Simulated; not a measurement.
# CeB2Al2, PBE: a self-consistent calculation at fixed positions

Program: an electronic-structure code (development build), plane waves with its own PAW datasets. The cell is a known structure type with other elements put in, then strained and with its atoms displaced. It was generated, and needn't be a real material.

## Input

Lengths are in Å, energies in eV and positions fractional. Keys for the starting density, mixing and convergence are left out.

```yaml
crystal:
  lattice:
    - [2.011247, 3.457194, 0.040293]
    - [-1.984563, 3.441788, 0.027066]
    - [0.022964, 0.06752, 6.823464]
  atoms:
    - { symbol: Ce, position: [0.985451, 0.948227, 0.006021] }
    - { symbol: B, position: [0.322815, 0.340296, 0.257071] }
    - { symbol: B, position: [0.652584, 0.69176, 0.733314] }
    - { symbol: Al, position: [0.366091, 0.369071, 0.6092] }
    - { symbol: Al, position: [0.644853, 0.710542, 0.384207] }
kpoints:
  mp_grid: { grid: [5, 5, 3], shift: [0.0, 0.5, 0.0] }
magnetization:
  spin_polarized: false
scf:
  occupations: { method: fermi_dirac }
  lower_state_search: "off"
hamiltonian:
  pseudopotentials: { kind: paw }
  xc: pbe
basis:
  ecutwfc: 420
```

## Result

- Free energy: -7962.2435 eV per cell, -1592.4487 eV per atom (its zero depends on the PAW datasets)
- Energy extrapolated to zero smearing: -7962.1718 eV per cell
- Valence electrons: 24
- k-points at the start of the run: 38
- Spin: not polarised

Electrons near each atom are the smooth valence density's integral over a sphere (radii in Å: Ce 1.40, B 1.15, Al 1.40). The spheres may overlap, only waves up to 11 Å⁻¹ are summed, and the values aren't ionic charges.

| Atom | Electrons |
|---|---|
| Ce 1 | 9.24 |
| B 2 | 2.55 |
| B 3 | 2.53 |
| Al 4 | 2.08 |
| Al 5 | 2.10 |

Long-wave Fourier components of the smooth valence density, as its integral over the cell times exp(-iG·r), in electrons:

| h k l | d, Å | Re | Im |
|---|---|---|---|
| 0 0 1 | 6.822 | 5.99 | -0.45 |
| 1 0 0 | 3.469 | 2.76 | 0.42 |
| 1 1 0 | 3.449 | 2.67 | 2.52 |
| 0 1 0 | 3.446 | 2.99 | 2.18 |
| 0 0 2 | 3.411 | 2.34 | -0.63 |
| 1 0 1 | 3.112 | 3.45 | -0.03 |
| 1 1 1 | 3.103 | 6.72 | 1.92 |
| 0 1 1 | 3.081 | 2.97 | 1.31 |
| 1 0 -1 | 3.073 | 7.29 | 0.72 |
| 0 1 -1 | 3.071 | 6.86 | 1.37 |
| 1 1 -1 | 3.054 | 2.70 | 1.93 |
| 1 0 2 | 2.451 | 3.86 | 0.20 |
| 1 1 2 | 2.449 | 3.77 | 0.88 |
| 0 1 2 | 2.429 | 3.64 | 0.73 |

This state isn't known to be the ground state.
